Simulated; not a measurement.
# Li3SmBi2, PBE: a self-consistent calculation at fixed positions

Program: an electronic-structure code (development build), plane waves with its own PAW datasets. The cell is disordered. It was generated, and needn't be a real material.

## Input

Lengths are in Å, energies in eV and positions fractional. Keys for the starting density, mixing and convergence are left out.

```yaml
crystal:
  lattice:
    - [5.374554, 0.860696, -0.392639]
    - [-0.279111, 5.633513, 0.540596]
    - [0.123703, -0.031701, 4.886459]
  atoms:
    - { symbol: Li, position: [0.145012, 0.204354, 0.875466] }
    - { symbol: Li, position: [0.785117, 0.074857, 0.553752] }
    - { symbol: Li, position: [0.457206, 0.925687, 0.204017] }
    - { symbol: Sm, position: [0.282555, 0.697257, 0.704541] }
    - { symbol: Bi, position: [0.918762, 0.702111, 0.186796] }
    - { symbol: Bi, position: [0.672119, 0.309752, 0.024401] }
kpoints:
  mp_grid: { grid: [4, 3, 4], shift: [0.5, 0.5, 0.5] }
magnetization:
  spin_polarized: false
scf:
  occupations: { method: fermi_dirac }
  lower_state_search: "off"
hamiltonian:
  pseudopotentials: { kind: paw }
  xc: pbe
basis:
  ecutwfc: 420
```

## Result

- Free energy: -33647.2578 eV per cell, -5607.8763 eV per atom (its zero depends on the PAW datasets)
- Energy extrapolated to zero smearing: -33646.7991 eV per cell
- Valence electrons: 55
- k-points at the start of the run: 24
- Spin: not polarised

Electrons near each atom are the smooth valence density's integral over a sphere (radii in Å: Li 1.40, Sm 1.40, Bi 1.40). The spheres may overlap, only waves up to 11 Å⁻¹ are summed, and the values aren't ionic charges.

| Atom | Electrons |
|---|---|
| Li 1 | 2.68 |
| Li 2 | 2.67 |
| Li 3 | 2.82 |
| Sm 4 | 13.75 |
| Bi 5 | 12.97 |
| Bi 6 | 13.01 |

Long-wave Fourier components of the smooth valence density, as its integral over the cell times exp(-iG·r), in electrons:

| h k l | d, Å | Re | Im |
|---|---|---|---|
| 0 1 0 | 5.612 | -7.19 | 10.1 |
| 1 0 0 | 5.420 | 1.95 | 3.87 |
| 0 0 1 | 4.861 | 12.5 | -0.52 |
| 1 1 0 | 4.124 | 12.4 | 8.35 |
| 0 1 1 | 3.857 | -4.22 | -9.34 |
| 1 0 -1 | 3.727 | -16.1 | 16.1 |
| 1 -1 0 | 3.707 | -13.8 | -8.48 |
| 1 0 1 | 3.520 | 13.9 | 3.52 |
| 0 1 -1 | 3.516 | -4.57 | -7.11 |
| 1 1 1 | 3.184 | 4.91 | 14.1 |
| 1 1 -1 | 3.107 | -2.66 | -13.8 |
| 1 -1 -1 | 3.102 | 12.1 | -6.23 |
| 1 -1 1 | 2.814 | -13.1 | -15.2 |
| 0 2 0 | 2.806 | -17.3 | -5.15 |

This state isn't known to be the ground state.
